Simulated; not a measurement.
# Li2MgC2O6, a composed functional: a self-consistent calculation at fixed positions

Program: an electronic-structure code (development build), plane waves with its own PAW datasets. The cell is a known structure type with other elements put in, then strained and with its atoms displaced. It was generated, and needn't be a real material.

## Input

Lengths are in Å, energies in eV and positions fractional. Keys for the starting density, mixing and convergence are left out.

```yaml
crystal:
  lattice:
    - [2.319284, 4.039148, 0.000633]
    - [-2.318426, 4.038653, 0.02629]
    - [-0.028683, -2.675394, 5.104648]
  atoms:
    - { symbol: Li, position: [0.217811, 0.17972, 0.582199] }
    - { symbol: Li, position: [0.816872, 0.806029, 0.424811] }
    - { symbol: Mg, position: [0.982279, 0.023819, 0.023356] }
    - { symbol: C, position: [0.611372, 0.564606, 0.77185] }
    - { symbol: C, position: [0.415877, 0.39751, 0.225559] }
    - { symbol: O, position: [0.828932, 0.301212, 0.791548] }
    - { symbol: O, position: [0.6686, 0.773983, 0.768542] }
    - { symbol: O, position: [0.298871, 0.687512, 0.77552] }
    - { symbol: O, position: [0.205186, 0.709645, 0.227865] }
    - { symbol: O, position: [0.338849, 0.205498, 0.243306] }
    - { symbol: O, position: [0.692482, 0.310068, 0.233597] }
kpoints:
  mp_grid: { grid: [5, 5, 4], shift: [0.0, 0.0, 0.5] }
magnetization:
  spin_polarized: false
scf:
  occupations: { method: fermi_dirac }
  lower_state_search: "off"
hamiltonian:
  pseudopotentials: { kind: paw }
  xc: { exchange: { pbe: 0.77, rpbe: 0.23 }, correlation: lda }
basis:
  ecutwfc: 420
```

## Result

- Free energy: -6319.5084 eV per cell, -574.5008 eV per atom (its zero depends on the PAW datasets)
- Energy extrapolated to zero smearing: -6319.5084 eV per cell
- Valence electrons: 60
- k-points at the start of the run: 50
- Spin: not polarised

Electrons near each atom are the smooth valence density's integral over a sphere (radii in Å: Li 1.40, Mg 1.40, C 1.06, O 0.95). The spheres may overlap, only waves up to 11 Å⁻¹ are summed, and the values aren't ionic charges.

| Atom | Electrons |
|---|---|
| Li 1 | 2.66 |
| Li 2 | 2.61 |
| Mg 3 | 10.63 |
| C 4 | 7.43 |
| C 5 | 7.36 |
| O 6 | 6.31 |
| O 7 | 6.32 |
| O 8 | 6.08 |
| O 9 | 6.11 |
| O 10 | 6.27 |
| O 11 | 6.38 |

Long-wave Fourier components of the smooth valence density, as its integral over the cell times exp(-iG·r), in electrons:

| h k l | d, Å | Re | Im |
|---|---|---|---|
| 0 0 1 | 5.113 | 9.77 | -1.30 |
| 0 1 0 | 3.902 | 0.47 | -1.28 |
| 1 1 -1 | 3.899 | -1.71 | 0.88 |
| 1 0 0 | 3.885 | 0.28 | 0.59 |
| 1 1 0 | 3.584 | 14.8 | -1.14 |
| 1 0 -1 | 3.571 | 14.8 | 1.14 |
| 0 1 -1 | 3.543 | 14.8 | 1.04 |
| 0 1 1 | 2.793 | -4.45 | -3.14 |
| 1 1 -2 | 2.772 | -4.16 | 1.99 |
| 1 0 1 | 2.767 | -2.07 | 1.57 |
| 0 0 2 | 2.557 | -18.5 | -0.11 |
| 1 1 1 | 2.451 | 21.1 | -2.63 |
| 1 0 -2 | 2.447 | 17.7 | 2.28 |
| 0 1 -2 | 2.424 | 16.0 | 1.77 |

This state isn't known to be the ground state.
